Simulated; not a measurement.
# PbGeSeS3Li2, a composed functional: a self-consistent calculation at fixed positions

Program: an electronic-structure code (development build), plane waves with its own PAW datasets. The cell is a crystal's, with a point defect. It was generated, and needn't be a real material.

## Input

Lengths are in Å, energies in eV and positions fractional. Keys for the starting density, mixing and convergence are left out.

```yaml
crystal:
  lattice:
    - [-3.283545, 3.296553, 3.927638]
    - [3.139527, -3.197397, 3.723254]
    - [3.355127, 3.268979, -3.844299]
  atoms:
    - { symbol: Pb, position: [0.986291, 0.977548, 0.991869] }
    - { symbol: Ge, position: [0.498416, 0.492851, 0.998107] }
    - { symbol: Se, position: [0.467717, 0.439157, 0.595632] }
    - { symbol: S, position: [0.513279, 0.124796, 0.997663] }
    - { symbol: S, position: [0.856022, 0.861793, 0.394456] }
    - { symbol: S, position: [0.138255, 0.526659, 0.003938] }
    - { symbol: Li, position: [0.730309, 0.223075, 0.486957] }
    - { symbol: Li, position: [0.256235, 0.745993, 0.515206] }
kpoints:
  mp_grid: { grid: [4, 4, 4], shift: [0.0, 0.0, 0.0] }
magnetization:
  spin_polarized: false
scf:
  occupations: { method: fermi_dirac, width: 0.0216 }
  lower_state_search: "off"
hamiltonian:
  pseudopotentials: { kind: paw }
  xc: { exchange: { b88: 0.13, rpbe: 0.87 }, correlation: lyp }
basis:
  ecutwfc: 420
```

## Result

- Free energy: -24823.5152 eV per cell, -3102.9394 eV per atom (its zero depends on the PAW datasets)
- Energy extrapolated to zero smearing: -24823.5152 eV per cell
- Valence electrons: 68
- k-points at the start of the run: 36
- Spin: not polarised

Electrons near each atom are the smooth valence density's integral over a sphere (radii in Å: Pb 1.40, Ge 1.40, Se 1.40, S 1.32, Li 1.40). The spheres may overlap, only waves up to 11 Å⁻¹ are summed, and the values aren't ionic charges.

| Atom | Electrons |
|---|---|
| Pb 1 | 11.82 |
| Ge 2 | 13.48 |
| Se 3 | 15.25 |
| S 4 | 5.48 |
| S 5 | 5.42 |
| S 6 | 5.40 |
| Li 7 | 3.01 |
| Li 8 | 2.85 |

Long-wave Fourier components of the smooth valence density, as its integral over the cell times exp(-iG·r), in electrons:

| h k l | d, Å | Re | Im |
|---|---|---|---|
| 1 0 0 | 5.045 | -13.8 | -1.50 |
| 1 0 -1 | 5.043 | 2.49 | 6.27 |
| 0 1 -1 | 4.916 | 0.75 | 8.48 |
| 0 1 0 | 4.858 | -11.9 | -3.12 |
| 0 0 1 | 4.668 | 11.5 | 5.59 |
| 1 -1 0 | 4.563 | 28.0 | -2.94 |
| 1 1 -1 | 3.822 | 4.89 | -7.44 |
| 1 -1 1 | 3.281 | 6.76 | 5.66 |
| 1 -1 -1 | 3.245 | 4.08 | -4.47 |
| 2 0 -1 | 2.997 | 16.0 | -13.6 |
| 1 1 -2 | 2.970 | 17.5 | 17.9 |
| 1 1 0 | 2.945 | 25.8 | 15.5 |
| 0 2 -1 | 2.868 | 18.9 | -12.8 |
| 1 0 1 | 2.763 | 6.93 | -7.33 |

This state isn't known to be the ground state.
